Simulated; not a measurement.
# Rb4As4Si2, a composed functional: a self-consistent calculation at fixed positions

Program: an electronic-structure code (development build), plane waves with its own PAW datasets. The cell is a known structure type with other elements put in, then strained and with its atoms displaced. It was generated, and needn't be a real material.

## Input

Lengths are in Å, energies in eV and positions fractional. Keys for the starting density, mixing and convergence are left out.

```yaml
crystal:
  lattice:
    - [6.947621, -0.014894, -0.019728]
    - [3.489441, -7.257472, -0.064845]
    - [0.017156, -0.045558, -6.005361]
  atoms:
    - { symbol: Rb, position: [0.386766, 0.188835, 0.750741] }
    - { symbol: Rb, position: [0.574085, 0.824361, 0.249773] }
    - { symbol: Rb, position: [0.792318, 0.414262, 0.749089] }
    - { symbol: Rb, position: [0.217436, 0.582288, 0.226463] }
    - { symbol: As, position: [0.281076, 0.79785, 0.752948] }
    - { symbol: As, position: [0.713693, 0.204522, 0.243863] }
    - { symbol: As, position: [0.080138, 0.211045, 0.239975] }
    - { symbol: As, position: [0.91413, 0.800785, 0.750002] }
    - { symbol: Si, position: [0.000483, 0.008425, 0.995119] }
    - { symbol: Si, position: [0.009294, 0.997774, 0.502358] }
kpoints:
  mp_grid: { grid: [3, 3, 3], shift: [0.5, 0.0, 0.0] }
magnetization:
  spin_polarized: false
scf:
  occupations: { method: fermi_dirac }
  lower_state_search: "off"
hamiltonian:
  pseudopotentials: { kind: paw }
  xc: { exchange: { rpw86: 0.39, pbe: 0.61 }, correlation: pbe }
basis:
  ecutwfc: 420
```

## Result

- Free energy: -33882.9644 eV per cell, -3388.2964 eV per atom (its zero depends on the PAW datasets)
- Energy extrapolated to zero smearing: -33882.8806 eV per cell
- Valence electrons: 104
- k-points at the start of the run: 14
- Spin: not polarised

Electrons near each atom are the smooth valence density's integral over a sphere (radii in Å: Rb 1.40, As 1.40, Si 1.40). The spheres may overlap, only waves up to 11 Å⁻¹ are summed, and the values aren't ionic charges.

| Atom | Electrons |
|---|---|
| Rb 1 | 7.46 |
| Rb 2 | 7.46 |
| Rb 3 | 7.49 |
| Rb 4 | 7.49 |
| As 5 | 14.17 |
| As 6 | 14.10 |
| As 7 | 14.12 |
| As 8 | 14.11 |
| Si 9 | 3.40 |
| Si 10 | 3.38 |

Long-wave Fourier components of the smooth valence density, as its integral over the cell times exp(-iG·r), in electrons:

| h k l | d, Å | Re | Im |
|---|---|---|---|
| 0 1 0 | 7.249 | 15.3 | -0.89 |
| 1 1 0 | 6.276 | 15.3 | -1.04 |
| 1 0 0 | 6.255 | 15.4 | -1.42 |
| 0 0 1 | 6.005 | 2.67 | 0.23 |
| 0 1 1 | 4.659 | -30.8 | 0.01 |
| 0 1 -1 | 4.590 | 30.0 | -1.43 |
| 1 1 1 | 4.364 | -6.08 | 0.18 |
| 1 0 -1 | 4.335 | -5.97 | -2.40 |
| 1 0 1 | 4.329 | 7.31 | 0.56 |
| 1 1 -1 | 4.314 | 7.35 | 0.28 |
| 1 2 0 | 3.975 | -9.52 | 1.21 |
| 1 -1 0 | 3.959 | -8.64 | 0.92 |
| 0 2 0 | 3.625 | -36.0 | 2.23 |
| 2 1 0 | 3.474 | -7.70 | 0.91 |

This state isn't known to be the ground state.
